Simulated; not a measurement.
# Cs2VCl6Na, PBE +U: a self-consistent calculation at fixed positions

Program: an electronic-structure code (development build), plane waves with its own PAW datasets. The cell is a known structure type with other elements put in, at an estimated volume. It was generated, and needn't be a real material.

## Input

Lengths are in Å, energies in eV and positions fractional. Keys for the starting density, mixing and convergence are left out.

```yaml
crystal:
  lattice:
    - [0.0, 5.22238864, 5.22238864]
    - [5.22238864, 0.0, 5.22238864]
    - [5.22238864, 5.22238864, 0.0]
  atoms:
    - { symbol: Cs, position: [0.75, 0.75, 0.75] }
    - { symbol: Cs, position: [0.25, 0.25, 0.25] }
    - { symbol: V, position: [0.5, 0.5, 0.5] }
    - { symbol: Cl, position: [0.26496, 0.73504, 0.73504] }
    - { symbol: Cl, position: [0.73504, 0.26496, 0.73504] }
    - { symbol: Cl, position: [0.73504, 0.26496, 0.26496] }
    - { symbol: Cl, position: [0.26496, 0.73504, 0.26496] }
    - { symbol: Cl, position: [0.73504, 0.73504, 0.26496] }
    - { symbol: Cl, position: [0.26496, 0.26496, 0.73504] }
    - { symbol: Na, position: [0.0, 0.0, 0.0] }
kpoints:
  mp_grid: { grid: [3, 3, 3], shift: [0.0, 0.0, 0.0] }
magnetization:
  spin_polarized: true
scf:
  occupations: { method: fermi_dirac }
hamiltonian:
  pseudopotentials: { kind: paw }
  xc: pbe
  hubbard:
    projectors: all-electron-ortho-atomic
    sites:
      - { species: V, l: d, u_eff: 1.15 }
      - { species: Cl, l: p, u_eff: 0.0 }
    v: [{ species: [V, Cl], l: [d, p], v: 0.74, r_cut: 2.946 }]
basis:
  ecutwfc: 420
```

## Result

- Free energy: -22234.4774 eV per cell, -2223.4477 eV per atom (its zero depends on the PAW datasets)
- Energy extrapolated to zero smearing: -22234.4758 eV per cell
- Valence electrons: 82
- k-points at the start of the run: 14 (the crystal's symmetry wasn't imposed)
- Spin: collinear
- Total spin moment of the cell: about 2.0 μB

Electrons near each atom are the smooth valence density's integral over a sphere (radii in Å: Cs 1.40, V 1.40, Cl 1.28, Na 1.40). The spheres may overlap, only waves up to 11 Å⁻¹ are summed, and the values aren't ionic charges. The spin moments are the program's own, from other spheres that don't overlap.

| Atom | Electrons | Spin moment, μB |
|---|---|---|
| Cs 1 | 6.68 | 0.00 |
| Cs 2 | 6.68 | 0.00 |
| V 3 | 11.88 | 1.74 |
| Cl 4 | 6.23 | -0.01 |
| Cl 5 | 6.23 | -0.01 |
| Cl 6 | 6.23 | -0.01 |
| Cl 7 | 6.23 | -0.01 |
| Cl 8 | 6.23 | -0.01 |
| Cl 9 | 6.23 | -0.01 |
| Na 10 | 8.26 | 0.00 |

Long-wave Fourier components of the smooth valence density, as its integral over the cell times exp(-iG·r), in electrons:

| h k l | d, Å | Re | Im |
|---|---|---|---|
| 0 0 1 | 6.030 | -6.57 | 0.00 |
| 0 1 0 | 6.030 | -6.58 | 0.00 |
| 1 0 0 | 6.030 | -6.57 | 0.00 |
| 1 1 1 | 6.030 | -6.57 | 0.00 |
| 0 1 1 | 5.222 | 18.1 | 0.00 |
| 1 0 1 | 5.222 | 18.1 | 0.00 |
| 1 1 0 | 5.222 | 18.1 | 0.00 |
| 1 2 1 | 3.693 | 16.2 | 0.00 |
| 2 1 1 | 3.693 | 16.1 | 0.00 |
| 0 1 -1 | 3.693 | 16.2 | 0.00 |
| 1 0 -1 | 3.693 | 16.1 | 0.00 |
| 1 1 2 | 3.693 | 16.1 | 0.00 |
| 1 -1 0 | 3.693 | 16.2 | 0.00 |
| 0 1 2 | 3.149 | -1.00 | 0.00 |

This state isn't known to be the ground state.
